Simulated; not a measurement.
# O2CN2SeH4, r2SCAN: a self-consistent calculation at fixed positions

Program: an electronic-structure code (development build), plane waves with its own PAW datasets. The system is an isolated atom, molecule or cluster in a periodic box.

## Input

Lengths are in Å, energies in eV and positions fractional. Keys for the starting density, mixing and convergence are left out.

```yaml
crystal:
  lattice:
    - [12.842583, 0.0, 0.0]
    - [0.0, 14.207984, 0.0]
    - [0.0, 0.0, 14.192664]
  atoms:
    - { symbol: O, position: [0.513193765, 0.509556665, 0.436450382] }
    - { symbol: C, position: [0.488213018, 0.409734013, 0.442082927] }
    - { symbol: O, position: [0.419951556, 0.398192869, 0.521489522] }
    - { symbol: "N", position: [0.446229145, 0.421345684, 0.599808384] }
    - { symbol: Se, position: [0.482946301, 0.550484328, 0.619996447] }
    - { symbol: "N", position: [0.56262532, 0.556926183, 0.496254569] }
    - { symbol: H, position: [0.574771563, 0.383996089, 0.477588134] }
    - { symbol: H, position: [0.479906878, 0.379593808, 0.380003553] }
    - { symbol: H, position: [0.522850328, 0.380371802, 0.614879927] }
    - { symbol: H, position: [0.580048444, 0.620406192, 0.490349331] }
kpoints:
  mp_grid: { grid: [1, 1, 1], shift: [0.0, 0.0, 0.0] }
magnetization:
  spin_polarized: false
scf:
  occupations: { method: fixed }
  lower_state_search: "off"
hamiltonian:
  pseudopotentials: { kind: paw }
  xc: r2scan
basis:
  ecutwfc: 500
```

## Result

- Free energy: -7690.5540 eV per cell, -769.0554 eV per atom (its zero depends on the PAW datasets)
- Valence electrons: 46
- k-points at the start of the run: 1
- Spin: not polarised

Electrons near each atom are the smooth valence density's integral over a sphere (radii in Å: O 0.95, C 1.06, N 1.02, Se 1.40, H 0.66). The spheres may overlap, only waves up to 11 Å⁻¹ are summed, and the values aren't ionic charges.

| Atom | Electrons |
|---|---|
| O 1 | 6.18 |
| C 2 | 4.71 |
| O 3 | 6.30 |
| N 4 | 5.80 |
| Se 5 | 15.18 |
| N 6 | 5.76 |
| H 7 | 0.72 |
| H 8 | 1.01 |
| H 9 | 0.77 |
| H 10 | 1.12 |

Long-wave Fourier components of the smooth valence density, as its integral over the cell times exp(-iG·r), in electrons:

| h k l | d, Å | Re | Im |
|---|---|---|---|
| 0 1 0 | 14.208 | -40.7 | -2.25 |
| 0 0 1 | 14.193 | -38.6 | 10.5 |
| 1 0 0 | 12.843 | -43.0 | -3.24 |
| 0 1 1 | 10.041 | 32.0 | -6.91 |
| 0 1 -1 | 10.041 | 36.0 | 12.2 |
| 1 1 0 | 9.527 | 35.4 | 4.36 |
| 1 -1 0 | 9.527 | 40.9 | 0.82 |
| 1 0 1 | 9.523 | 38.5 | -7.50 |
| 1 0 -1 | 9.523 | 33.5 | 12.4 |
| 1 1 1 | 7.910 | -29.3 | 4.78 |
| 1 1 -1 | 7.910 | -29.0 | -12.9 |
| 1 -1 1 | 7.910 | -38.7 | 9.50 |
| 1 -1 -1 | 7.910 | -30.1 | -8.95 |
| 0 2 0 | 7.104 | 27.2 | 1.75 |

This state isn't known to be the ground state.
